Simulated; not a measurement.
# O2NiCa, HSE06: a self-consistent calculation at fixed positions

Program: an electronic-structure code (development build), plane waves with its own PAW datasets. The cell is a known structure type with other elements put in, at an estimated volume. It was generated, and needn't be a real material.

## Input

Lengths are in Å, energies in eV and positions fractional. Keys for the starting density, mixing and convergence are left out.

```yaml
crystal:
  lattice:
    - [0.0, 2.99025601, 0.0]
    - [2.78637441, -1.49512801, 0.0]
    - [-0.73955497, 1.49512801, -5.47446837]
  atoms:
    - { symbol: O, position: [0.278, 0.761, 0.205] }
    - { symbol: O, position: [0.722, 0.239, 0.795] }
    - { symbol: Ni, position: [0.0, 0.0, 0.0], spin: 2.0 }
    - { symbol: Ca, position: [0.5, 0.5, 0.5] }
kpoints:
  mp_grid: { grid: [4, 4, 2], shift: [0, 0, 0] }
magnetization:
  spin_polarized: true
scf:
  occupations: { method: methfessel_paxton, width: 0.1258 }
hamiltonian:
  pseudopotentials: { kind: paw }
  xc: hse06
basis:
  ecutwfc: 420
```

## Result

The hybrid ran on the mesh above. Its free energy and density were then corrected to a 7×6×4 mesh, by adding the change that a PBE run showed between the two meshes.

- Free energy: -8792.8332 eV per cell, -2198.2083 eV per atom (its zero depends on the PAW datasets)
- Valence electrons: 40
- k-points at the start of the run: 20
- Spin: collinear
- Total spin moment of the cell: about 2.0 μB

Electrons near each atom are the smooth valence density's integral over a sphere (radii in Å: O 0.95, Ni 1.38, Ca 1.40). The spheres may overlap, only waves up to 11 Å⁻¹ are summed, and the values aren't ionic charges. The spin moments are the program's own, from other spheres that don't overlap.

| Atom | Electrons | Spin moment, μB |
|---|---|---|
| O 1 | 5.73 | 0.12 |
| O 2 | 5.73 | 0.12 |
| Ni 3 | 17.58 | 1.70 |
| Ca 4 | 8.66 | 0.01 |

Long-wave Fourier components of the smooth valence density, as its integral over the cell times exp(-iG·r), in electrons:

| h k l | d, Å | Re | Im |
|---|---|---|---|
| 0 0 1 | 5.474 | 11.4 | 0.00 |
| 0 1 0 | 2.761 | 8.27 | 0.00 |
| 0 0 2 | 2.737 | 10.7 | 0.00 |
| 0 1 -1 | 2.610 | 9.80 | 0.00 |
| 1 -1 1 | 2.595 | 6.12 | 0.00 |
| 1 0 0 | 2.595 | 6.12 | 0.00 |
| 1 0 1 | 2.521 | 9.21 | 0.00 |
| 1 -1 0 | 2.521 | 9.21 | 0.00 |
| 0 1 1 | 2.342 | 23.5 | 0.00 |
| 1 -1 2 | 2.201 | 21.6 | 0.00 |
| 1 0 -1 | 2.201 | 21.6 | 0.00 |
| 0 1 -2 | 2.089 | 3.32 | 0.00 |
| 1 0 2 | 2.072 | 4.69 | 0.00 |
| 1 -1 -1 | 2.072 | 4.69 | 0.00 |

This state isn't known to be the ground state.
